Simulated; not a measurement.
# La4Bi3, a composed functional: a self-consistent calculation at fixed positions

Program: an electronic-structure code (development build), plane waves with its own PAW datasets. The cell is a crystal's, with a point defect. It was generated, and needn't be a real material.

## Input

Lengths are in Å, energies in eV and positions fractional. Keys for the starting density, mixing and convergence are left out.

```yaml
crystal:
  lattice:
    - [-6.526844, -0.006258, 0.000307]
    - [-0.000307, -0.009631, 6.539479]
    - [3.269527, 6.540973, 3.259955]
  atoms:
    - { symbol: La, position: [0.995088, 0.99634, 0.998284] }
    - { symbol: La, position: [0.508719, 0.492581, 0.998648] }
    - { symbol: La, position: [0.74536, 0.745163, 0.494135] }
    - { symbol: La, position: [0.248252, 0.246917, 0.505932] }
    - { symbol: Bi, position: [0.247479, 0.755708, 0.494385] }
    - { symbol: Bi, position: [0.000992, 0.494144, 0.999226] }
    - { symbol: Bi, position: [0.497999, 0.003135, 0.007586] }
kpoints:
  mp_grid: { grid: [3, 3, 3], shift: [0.0, 0.5, 0.0] }
magnetization:
  spin_polarized: false
scf:
  occupations: { method: fermi_dirac }
  lower_state_search: "off"
hamiltonian:
  pseudopotentials: { kind: paw }
  xc: { exchange: { rpbe: 0.39, slater: 0.61 }, correlation: lyp }
basis:
  ecutwfc: 420
```

## Result

- Free energy: -60827.8274 eV per cell, -8689.6896 eV per atom (its zero depends on the PAW datasets)
- Energy extrapolated to zero smearing: -60827.7363 eV per cell
- Valence electrons: 89
- k-points at the start of the run: 14
- Spin: not polarised

Electrons near each atom are the smooth valence density's integral over a sphere (radii in Å: La 1.40, Bi 1.40). The spheres may overlap, only waves up to 11 Å⁻¹ are summed, and the values aren't ionic charges.

| Atom | Electrons |
|---|---|
| La 1 | 8.17 |
| La 2 | 8.16 |
| La 3 | 8.14 |
| La 4 | 8.13 |
| Bi 5 | 13.08 |
| Bi 6 | 13.07 |
| Bi 7 | 13.09 |

Long-wave Fourier components of the smooth valence density, as its integral over the cell times exp(-iG·r), in electrons:

| h k l | d, Å | Re | Im |
|---|---|---|---|
| 0 0 1 | 6.543 | 13.0 | -0.85 |
| 0 1 0 | 5.856 | 0.37 | 11.6 |
| 1 0 -1 | 5.845 | -0.17 | 12.3 |
| 0 1 1 | 5.843 | 0.67 | -14.1 |
| 1 0 0 | 5.836 | 0.06 | -12.1 |
| 1 1 0 | 4.620 | -11.2 | -0.79 |
| 1 -1 -1 | 4.619 | -11.2 | -0.89 |
| 1 1 -1 | 3.780 | -7.63 | 0.53 |
| 1 -1 0 | 3.775 | -7.64 | -0.97 |
| 1 -1 -2 | 3.772 | -7.62 | -1.33 |
| 1 1 1 | 3.768 | -7.66 | 0.89 |
| 0 1 -1 | 3.634 | -1.02 | -9.59 |
| 1 0 -2 | 3.630 | 0.23 | -10.1 |
| 0 1 2 | 3.624 | -1.20 | 7.72 |

This state isn't known to be the ground state.
